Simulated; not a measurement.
# InAg2, r2SCAN: a self-consistent calculation at fixed positions

Program: an electronic-structure code (development build), plane waves with its own PAW datasets. The cell is a crystal's, with a point defect. It was generated, and needn't be a real material.

## Input

Lengths are in Å, energies in eV and positions fractional. Keys for the starting density, mixing and convergence are left out.

```yaml
crystal:
  lattice:
    - [-0.010637, 3.480267, 3.481276]
    - [3.474374, 0.034702, 3.435937]
    - [3.520401, 3.480955, -0.011325]
  atoms:
    - { symbol: In, position: [0.96872, 0.032682, 0.009453] }
    - { symbol: Ag, position: [0.284778, 0.210472, 0.248895] }
    - { symbol: Ag, position: [0.760229, 0.712189, 0.781004] }
kpoints:
  mp_grid: { grid: [5, 5, 5], shift: [0.0, 0.0, 0.0] }
magnetization:
  spin_polarized: false
scf:
  occupations: { method: tetrahedron }
  lower_state_search: "off"
hamiltonian:
  pseudopotentials: { kind: paw }
  xc: r2scan
basis:
  ecutwfc: 500
```

## Result

- Free energy: -20818.5470 eV per cell, -6939.5157 eV per atom (its zero depends on the PAW datasets)
- Valence electrons: 51
- k-points at the start of the run: 63
- Spin: not polarised

Electrons near each atom are the smooth valence density's integral over a sphere (radii in Å: In 1.40, Ag 1.40). The spheres may overlap, only waves up to 11 Å⁻¹ are summed, and the values aren't ionic charges.

| Atom | Electrons |
|---|---|
| In 1 | 11.38 |
| Ag 2 | 17.92 |
| Ag 3 | 17.93 |

Long-wave Fourier components of the smooth valence density, as the integral over the cell of the density times exp(-iG·r), in electrons:

| h k l | d, Å | Re | Im |
|---|---|---|---|
| 0 0 1 | 4.036 | 12.3 | -0.83 |
| 1 0 0 | 4.036 | 6.80 | 2.15 |
| 1 1 1 | 4.019 | 8.36 | -0.64 |
| 0 1 0 | 3.966 | 9.13 | -1.86 |
| 0 1 1 | 3.502 | -19.2 | -6.39 |
| 1 1 0 | 3.464 | -19.1 | -2.89 |
| 1 0 1 | 3.463 | -18.6 | 7.65 |
| 1 0 -1 | 2.483 | 27.2 | 0.57 |
| 1 1 2 | 2.475 | 27.4 | -2.63 |
| 2 1 1 | 2.461 | 27.3 | -2.06 |
| 1 -1 0 | 2.450 | 25.3 | -5.55 |
| 1 2 1 | 2.443 | 26.4 | 3.61 |
| 0 1 -1 | 2.437 | 26.0 | 6.08 |
| 0 1 2 | 2.121 | 1.14 | -1.88 |

This state isn't known to be the ground state.
